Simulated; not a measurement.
# Yb2CeErSe6, PBE: a self-consistent calculation at fixed positions

Program: an electronic-structure code (development build), plane waves with its own PAW datasets. The cell is a crystal's, with a point defect. It was generated, and needn't be a real material.

## Input

Lengths are in Å, energies in eV and positions fractional. Keys for the starting density, mixing and convergence are left out.

```yaml
crystal:
  lattice:
    - [3.892981, 0.004359, -0.002115]
    - [1.939414, -6.307111, 0.003807]
    - [0.005196, 0.00736, -9.567894]
  atoms:
    - { symbol: Yb, position: [0.939108, 0.993146, 0.998952] }
    - { symbol: Yb, position: [0.048264, 0.990849, 0.501882] }
    - { symbol: Ce, position: [0.71118, 0.499978, 0.741374] }
    - { symbol: Er, position: [0.280049, 0.485103, 0.262434] }
    - { symbol: Se, position: [0.087913, 0.818136, 0.75979] }
    - { symbol: Se, position: [0.945532, 0.1563, 0.26528] }
    - { symbol: Se, position: [0.415699, 0.251431, 0.932044] }
    - { symbol: Se, position: [0.65433, 0.767734, 0.447516] }
    - { symbol: Se, position: [0.644333, 0.70431, 0.038032] }
    - { symbol: Se, position: [0.362683, 0.280382, 0.558994] }
kpoints:
  mp_grid: { grid: [5, 3, 2], shift: [0.5, 0.0, 0.0] }
magnetization:
  spin_polarized: false
scf:
  occupations: { method: fermi_dirac }
  lower_state_search: "off"
hamiltonian:
  pseudopotentials: { kind: paw }
  xc: pbe
basis:
  ecutwfc: 420
```

## Result

- Free energy: -79079.6634 eV per cell, -7907.9663 eV per atom (its zero depends on the PAW datasets)
- Energy extrapolated to zero smearing: -79079.1893 eV per cell
- Valence electrons: 178
- k-points at the start of the run: 16
- Spin: not polarised

Electrons near each atom are the smooth valence density's integral over a sphere (radii in Å: Yb 1.40, Ce 1.40, Er 1.40, Se 1.40). The spheres may overlap, only waves up to 11 Å⁻¹ are summed, and the values aren't ionic charges.

| Atom | Electrons |
|---|---|
| Yb 1 | 22.44 |
| Yb 2 | 22.52 |
| Ce 3 | 9.33 |
| Er 4 | 19.89 |
| Se 5 | 15.28 |
| Se 6 | 15.25 |
| Se 7 | 15.27 |
| Se 8 | 15.31 |
| Se 9 | 15.13 |
| Se 10 | 15.18 |

Long-wave Fourier components of the smooth valence density, as its integral over the cell times exp(-iG·r), in electrons:

| h k l | d, Å | Re | Im |
|---|---|---|---|
| 0 0 1 | 9.568 | -2.66 | -6.31 |
| 0 1 0 | 6.309 | 23.1 | 1.05 |
| 0 1 -1 | 5.271 | 6.20 | -6.24 |
| 0 1 1 | 5.263 | -9.09 | 9.60 |
| 0 0 2 | 4.784 | 29.6 | 9.21 |
| 0 1 -2 | 3.815 | 43.9 | 1.66 |
| 0 1 2 | 3.809 | 43.7 | 9.49 |
| 1 0 0 | 3.722 | 18.7 | -6.71 |
| 1 1 0 | 3.718 | 25.7 | 17.4 |
| 1 0 1 | 3.471 | -3.00 | 12.6 |
| 1 0 -1 | 3.467 | -4.10 | 17.3 |
| 1 1 1 | 3.466 | -1.25 | 8.90 |
| 1 1 -1 | 3.465 | 7.64 | 7.98 |
| 0 0 3 | 3.189 | 6.03 | 14.5 |

This state isn't known to be the ground state.
